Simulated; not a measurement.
# As12Ir4, r2SCAN: a self-consistent calculation at fixed positions

Program: an electronic-structure code (development build), plane waves with its own PAW datasets. The cell is a known structure type with other elements put in, at an estimated volume. It was generated, and needn't be a real material.

## Input

Lengths are in Å, energies in eV and positions fractional. Keys for the starting density, mixing and convergence are left out.

```yaml
crystal:
  lattice:
    - [-4.329015, 4.329015, 4.329015]
    - [4.329015, -4.329015, 4.329015]
    - [4.329015, 4.329015, -4.329015]
  atoms:
    - { symbol: As, position: [0.5, 0.157, 0.343] }
    - { symbol: As, position: [0.814, 0.157, 0.657] }
    - { symbol: As, position: [0.5, 0.843, 0.657] }
    - { symbol: As, position: [0.186, 0.843, 0.343] }
    - { symbol: As, position: [0.343, 0.5, 0.157] }
    - { symbol: As, position: [0.657, 0.814, 0.157] }
    - { symbol: As, position: [0.657, 0.5, 0.843] }
    - { symbol: As, position: [0.343, 0.186, 0.843] }
    - { symbol: As, position: [0.157, 0.343, 0.5] }
    - { symbol: As, position: [0.157, 0.657, 0.814] }
    - { symbol: As, position: [0.843, 0.657, 0.5] }
    - { symbol: As, position: [0.843, 0.343, 0.186] }
    - { symbol: Ir, position: [0.5, 0.5, 0.5] }
    - { symbol: Ir, position: [0.0, 0.0, 0.5] }
    - { symbol: Ir, position: [0.5, 0.0, 0.0] }
    - { symbol: Ir, position: [0.0, 0.5, 0.0] }
kpoints:
  mp_grid: { grid: [3, 3, 3], shift: [0.5, 0.5, 0.5] }
magnetization:
  spin_polarized: false
scf:
  occupations: { method: fermi_dirac }
  lower_state_search: "off"
hamiltonian:
  pseudopotentials: { kind: paw }
  xc: r2scan
basis:
  ecutwfc: 500
```

## Result

- Free energy: -106176.3960 eV per cell, -6636.0248 eV per atom (its zero depends on the PAW datasets)
- Energy extrapolated to zero smearing: -106176.3951 eV per cell
- Valence electrons: 248
- k-points at the start of the run: 4
- Spin: not polarised

Electrons near each atom are the smooth valence density's integral over a sphere (radii in Å: As 1.40, Ir 1.40). The spheres may overlap, only waves up to 11 Å⁻¹ are summed, and the values aren't ionic charges.

| Atom | Electrons |
|---|---|
| As 1 | 14.14 |
| As 2 | 14.14 |
| As 3 | 14.14 |
| As 4 | 14.14 |
| As 5 | 14.14 |
| As 6 | 14.14 |
| As 7 | 14.14 |
| As 8 | 14.14 |
| As 9 | 14.14 |
| As 10 | 14.14 |
| As 11 | 14.14 |
| As 12 | 14.14 |
| Ir 13 | 16.33 |
| Ir 14 | 16.33 |
| Ir 15 | 16.33 |
| Ir 16 | 16.33 |

Long-wave Fourier components of the smooth valence density, as its integral over the cell times exp(-iG·r), in electrons:

| h k l | d, Å | Re | Im |
|---|---|---|---|
| 0 0 1 | 6.122 | -16.3 | 0.00 |
| 0 1 0 | 6.122 | -16.3 | 0.00 |
| 0 1 -1 | 6.122 | -16.3 | 0.00 |
| 1 0 0 | 6.122 | -16.3 | 0.00 |
| 1 0 -1 | 6.122 | -16.3 | 0.00 |
| 1 -1 0 | 6.122 | -16.3 | 0.00 |
| 1 1 -1 | 4.329 | -41.5 | 0.00 |
| 1 -1 1 | 4.329 | -41.5 | 0.00 |
| 1 -1 -1 | 4.329 | -41.5 | 0.00 |
| 0 2 -1 | 3.535 | -13.5 | 0.00 |
| 1 1 0 | 3.535 | -13.5 | 0.00 |
| 1 1 -2 | 3.535 | -13.5 | 0.00 |
| 2 0 -1 | 3.535 | -13.5 | 0.00 |
| 0 1 1 | 3.535 | -13.5 | 0.00 |

This state isn't known to be the ground state.
